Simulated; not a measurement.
# Bi2Cm2, a composed functional: a self-consistent calculation at fixed positions

Program: an electronic-structure code (development build), plane waves with its own PAW datasets. The cell is disordered. It was generated, and needn't be a real material.

## Input

Lengths are in Å, energies in eV and positions fractional. Keys for the starting density, mixing and convergence are left out.

```yaml
crystal:
  lattice:
    - [5.879639, 0.246956, -0.664576]
    - [0.085977, 5.087066, -0.991852]
    - [1.193331, -1.234921, 4.752561]
  atoms:
    - { symbol: Bi, position: [0.033747, 0.521665, 0.753867] }
    - { symbol: Bi, position: [0.565853, 0.506881, 0.563704] }
    - { symbol: Cm, position: [0.420081, 0.172432, 0.953524] }
    - { symbol: Cm, position: [0.179492, 0.856112, 0.36406] }
kpoints:
  mp_grid: { grid: [3, 4, 4], shift: [0.5, 0.5, 0.5] }
magnetization:
  spin_polarized: false
scf:
  occupations: { method: fermi_dirac }
  lower_state_search: "off"
hamiltonian:
  pseudopotentials: { kind: paw }
  xc:
    exchange: { pbe: { weight: 1.0, kappa: 0.901, mu: 0.1631 } }
    correlation: lda
basis:
  ecutwfc: 420
```

## Result

- Free energy: -57154.7279 eV per cell, -14288.6820 eV per atom (its zero depends on the PAW datasets)
- Energy extrapolated to zero smearing: -57154.1147 eV per cell
- Valence electrons: 66
- k-points at the start of the run: 24
- Spin: not polarised

Electrons near each atom are the smooth valence density's integral over a sphere (radii in Å: Bi 1.40, Cm 1.40). The spheres may overlap, only waves up to 11 Å⁻¹ are summed, and the values aren't ionic charges.

| Atom | Electrons |
|---|---|
| Bi 1 | 13.02 |
| Bi 2 | 13.02 |
| Cm 3 | 15.61 |
| Cm 4 | 15.61 |

Long-wave Fourier components of the smooth valence density, as its integral over the cell times exp(-iG·r), in electrons:

| h k l | d, Å | Re | Im |
|---|---|---|---|
| 1 0 0 | 5.821 | -5.90 | -18.2 |
| 0 1 0 | 4.666 | -7.84 | 0.70 |
| 0 0 1 | 4.531 | -5.95 | 9.21 |
| 0 1 -1 | 4.303 | 0.90 | 1.16 |
| 1 1 0 | 3.923 | 1.24 | 2.91 |
| 1 0 1 | 3.906 | -10.7 | -2.85 |
| 1 -1 1 | 3.507 | -8.38 | -3.06 |
| 1 1 -1 | 3.415 | -18.4 | 27.1 |
| 1 -1 0 | 3.412 | -5.28 | -23.3 |
| 1 0 -1 | 3.317 | 0.99 | -1.22 |
| 2 0 0 | 2.910 | 11.3 | -8.18 |
| 0 1 1 | 2.719 | 12.9 | -24.5 |
| 2 0 1 | 2.659 | 1.55 | 29.5 |
| 1 1 1 | 2.657 | -21.8 | -3.76 |

This state isn't known to be the ground state.
